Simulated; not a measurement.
# Cs4Te4Mn2, r2SCAN: a self-consistent calculation at fixed positions

Program: an electronic-structure code (development build), plane waves with its own PAW datasets. The cell is strained, with displaced atoms. It was generated, and needn't be a real material.

## Input

Lengths are in Å, energies in eV and positions fractional. Keys for the starting density, mixing and convergence are left out.

```yaml
crystal:
  lattice:
    - [0.256502, 0.210238, 7.022188]
    - [8.00347, -0.211849, 0.286108]
    - [3.671319, 7.234358, -3.144255]
  atoms:
    - { symbol: Cs, position: [0.146401, 0.199577, 0.285875] }
    - { symbol: Cs, position: [0.861397, 0.81391, 0.714493] }
    - { symbol: Cs, position: [0.330363, 0.476727, 0.698563] }
    - { symbol: Cs, position: [0.624949, 0.51151, 0.280845] }
    - { symbol: Te, position: [0.878661, 0.26254, 0.781086] }
    - { symbol: Te, position: [0.107197, 0.719106, 0.207893] }
    - { symbol: Te, position: [0.583812, 0.068799, 0.202538] }
    - { symbol: Te, position: [0.392263, 0.930553, 0.786599] }
    - { symbol: Mn, position: [0.250019, 0.023382, 0.983165] }
    - { symbol: Mn, position: [0.753044, 0.014047, 0.98399] }
kpoints:
  mp_grid: { grid: [3, 3, 3], shift: [0.5, 0.0, 0.0] }
magnetization:
  spin_polarized: false
scf:
  occupations: { method: fermi_dirac, width: 0.012 }
  lower_state_search: "off"
hamiltonian:
  pseudopotentials: { kind: paw }
  xc: r2scan
basis:
  ecutwfc: 500
```

## Result

- Free energy: -58534.3036 eV per cell, -5853.4304 eV per atom (its zero depends on the PAW datasets)
- Energy extrapolated to zero smearing: -58534.3036 eV per cell
- Valence electrons: 130
- k-points at the start of the run: 14
- Spin: not polarised

Electrons near each atom are the smooth valence density's integral over a sphere (radii in Å: Cs 1.40, Te 1.40, Mn 1.40). The spheres may overlap, only waves up to 11 Å⁻¹ are summed, and the values aren't ionic charges.

| Atom | Electrons |
|---|---|
| Cs 1 | 6.69 |
| Cs 2 | 6.69 |
| Cs 3 | 6.69 |
| Cs 4 | 6.69 |
| Te 5 | 14.21 |
| Te 6 | 14.14 |
| Te 7 | 14.19 |
| Te 8 | 14.20 |
| Mn 9 | 14.21 |
| Mn 10 | 14.18 |

Long-wave Fourier components of the smooth valence density, as its integral over the cell times exp(-iG·r), in electrons:

| h k l | d, Å | Re | Im |
|---|---|---|---|
| 0 0 1 | 7.426 | 35.2 | 3.07 |
| 0 1 0 | 7.201 | 40.9 | -4.13 |
| 0 1 1 | 6.867 | 40.7 | 3.02 |
| 1 0 0 | 6.490 | -1.31 | -2.20 |
| 1 0 -1 | 6.183 | 1.69 | -1.46 |
| 1 1 0 | 5.467 | 0.45 | 2.09 |
| 1 -1 -1 | 5.077 | 2.39 | -0.93 |
| 1 1 1 | 4.424 | 22.5 | 3.21 |
| 1 1 -1 | 4.382 | -24.2 | -1.83 |
| 1 -1 0 | 4.360 | -25.0 | -0.56 |
| 0 1 -1 | 4.318 | 25.2 | -6.94 |
| 1 0 1 | 4.167 | -3.03 | 2.07 |
| 0 1 2 | 4.104 | 22.1 | 3.43 |
| 1 -1 -2 | 4.040 | 25.6 | -1.76 |

This state isn't known to be the ground state.
